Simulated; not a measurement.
# In4Os2, a composed functional: a self-consistent calculation at fixed positions

Program: an electronic-structure code (development build), plane waves with its own PAW datasets. The cell is a known structure type with other elements put in, at an estimated volume. It was generated, and needn't be a real material.

## Input

Lengths are in Å, energies in eV and positions fractional. Keys for the starting density, mixing and convergence are left out.

```yaml
crystal:
  lattice:
    - [5.681595, 0.0, 0.0]
    - [0.0, 6.393716, 0.0]
    - [0.0, 0.0, 3.071444]
  atoms:
    - { symbol: In, position: [0.18, 0.36, 0.0] }
    - { symbol: In, position: [0.82, 0.64, 0.0] }
    - { symbol: In, position: [0.68, 0.14, 0.5] }
    - { symbol: In, position: [0.32, 0.86, 0.5] }
    - { symbol: Os, position: [0.0, 0.0, 0.0] }
    - { symbol: Os, position: [0.5, 0.5, 0.5] }
kpoints:
  mp_grid: { grid: [3, 3, 6], shift: [0.5, 0.0, 0.5] }
magnetization:
  spin_polarized: false
scf:
  occupations: { method: fermi_dirac }
  lower_state_search: "off"
hamiltonian:
  pseudopotentials: { kind: paw }
  xc: { exchange: r2scan, correlation: pbesol }
basis:
  ecutwfc: 500
```

## Result

- Free energy: -45298.6247 eV per cell, -7549.7708 eV per atom (its zero depends on the PAW datasets)
- Energy extrapolated to zero smearing: -45298.5480 eV per cell
- Valence electrons: 84
- k-points at the start of the run: 12
- Spin: not polarised

Electrons near each atom are the smooth valence density's integral over a sphere (radii in Å: In 1.40, Os 1.40). The spheres may overlap, only waves up to 11 Å⁻¹ are summed, and the values aren't ionic charges.

| Atom | Electrons |
|---|---|
| In 1 | 11.87 |
| In 2 | 11.87 |
| In 3 | 11.87 |
| In 4 | 11.87 |
| Os 5 | 15.32 |
| Os 6 | 15.32 |

Long-wave Fourier components of the smooth valence density, as its integral over the cell times exp(-iG·r), in electrons:

| h k l | d, Å | Re | Im |
|---|---|---|---|
| 1 1 0 | 4.247 | 13.7 | 0.00 |
| 1 -1 0 | 4.247 | 13.7 | 0.00 |
| 0 2 0 | 3.197 | 13.6 | 0.00 |
| 2 0 0 | 2.841 | -1.04 | 0.00 |
| 1 2 0 | 2.786 | 25.1 | 0.00 |
| 1 -2 0 | 2.786 | -25.1 | 0.00 |
| 0 1 1 | 2.769 | -1.04 | 0.00 |
| 0 1 -1 | 2.769 | -1.04 | 0.00 |
| 1 0 1 | 2.702 | 28.1 | 0.00 |
| 1 0 -1 | 2.702 | 28.1 | 0.00 |
| 2 1 0 | 2.596 | -15.6 | 0.00 |
| 2 -1 0 | 2.596 | 15.6 | 0.00 |
| 1 1 1 | 2.489 | -17.5 | 0.00 |
| 1 1 -1 | 2.489 | -17.5 | 0.00 |

This state isn't known to be the ground state.
